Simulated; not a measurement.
# Ba2S6Ti2, PBE: a self-consistent calculation at fixed positions

Program: an electronic-structure code (development build), plane waves with its own PAW datasets. The cell matches entry 2310546 of the Crystallography Open Database, at 1.031 times its volume per atom.

## Input

Lengths are in Å, energies in eV and positions fractional. Keys for the starting density, mixing and convergence are left out.

```yaml
crystal:
  lattice:
    - [6.826537, 0.0, 0.0]
    - [-3.413269, 5.911955, 0.0]
    - [0.0, 0.0, 5.836598]
  atoms:
    - { symbol: Ba, position: [0.6667, 0.3333, 0.25] }
    - { symbol: Ba, position: [0.3334, 0.6667, 0.75] }
    - { symbol: S, position: [0.1667, 0.8333, 0.25] }
    - { symbol: S, position: [0.3334, 0.1667, 0.75] }
    - { symbol: S, position: [0.1667, 0.3334, 0.25] }
    - { symbol: S, position: [0.8333, 0.1667, 0.75] }
    - { symbol: S, position: [0.6666, 0.8333, 0.25] }
    - { symbol: S, position: [0.8333, 0.6666, 0.75] }
    - { symbol: Ti, position: [0.0, 0.0, 0.5] }
    - { symbol: Ti, position: [0.0, 0.0, 0.0] }
kpoints:
  mp_grid: { grid: [3, 3, 3], shift: [0.0, 0.0, 0.5] }
magnetization:
  spin_polarized: false
scf:
  occupations: { method: fermi_dirac }
  lower_state_search: "off"
hamiltonian:
  pseudopotentials: { kind: paw }
  xc: pbe
basis:
  ecutwfc: 420
```

## Result

- Free energy: -22327.6322 eV per cell, -2232.7632 eV per atom (its zero depends on the PAW datasets)
- Energy extrapolated to zero smearing: -22327.6023 eV per cell
- Valence electrons: 80
- k-points at the start of the run: 8
- Spin: not polarised

Electrons near each atom are the smooth valence density's integral over a sphere (radii in Å: Ba 1.40, S 1.32, Ti 1.40). The spheres may overlap, only waves up to 11 Å⁻¹ are summed, and the values aren't ionic charges.

| Atom | Electrons |
|---|---|
| Ba 1 | 7.29 |
| Ba 2 | 7.29 |
| S 3 | 5.35 |
| S 4 | 5.35 |
| S 5 | 5.35 |
| S 6 | 5.35 |
| S 7 | 5.35 |
| S 8 | 5.35 |
| Ti 9 | 11.05 |
| Ti 10 | 11.05 |

Long-wave Fourier components of the smooth valence density, as its integral over the cell times exp(-iG·r), in electrons:

| h k l | d, Å | Re | Im |
|---|---|---|---|
| 0 1 0 | 5.912 | 18.2 | 0.00 |
| 1 0 0 | 5.912 | 18.2 | 0.00 |
| 1 -1 0 | 5.912 | 18.2 | 0.00 |
| 0 1 1 | 4.154 | -2.39 | 0.00 |
| 0 1 -1 | 4.154 | 2.39 | 0.00 |
| 1 -1 1 | 4.154 | -2.39 | 0.00 |
| 1 -1 -1 | 4.154 | 2.39 | 0.00 |
| 1 0 1 | 4.154 | 2.39 | 0.00 |
| 1 0 -1 | 4.154 | -2.39 | 0.00 |
| 1 1 0 | 3.413 | 17.6 | 0.00 |
| 1 -2 0 | 3.413 | 17.6 | 0.00 |
| 2 -1 0 | 3.413 | 17.6 | -0.01 |
| 0 2 0 | 2.956 | 3.21 | 0.00 |
| 2 0 0 | 2.956 | 3.21 | 0.00 |

This state isn't known to be the ground state.
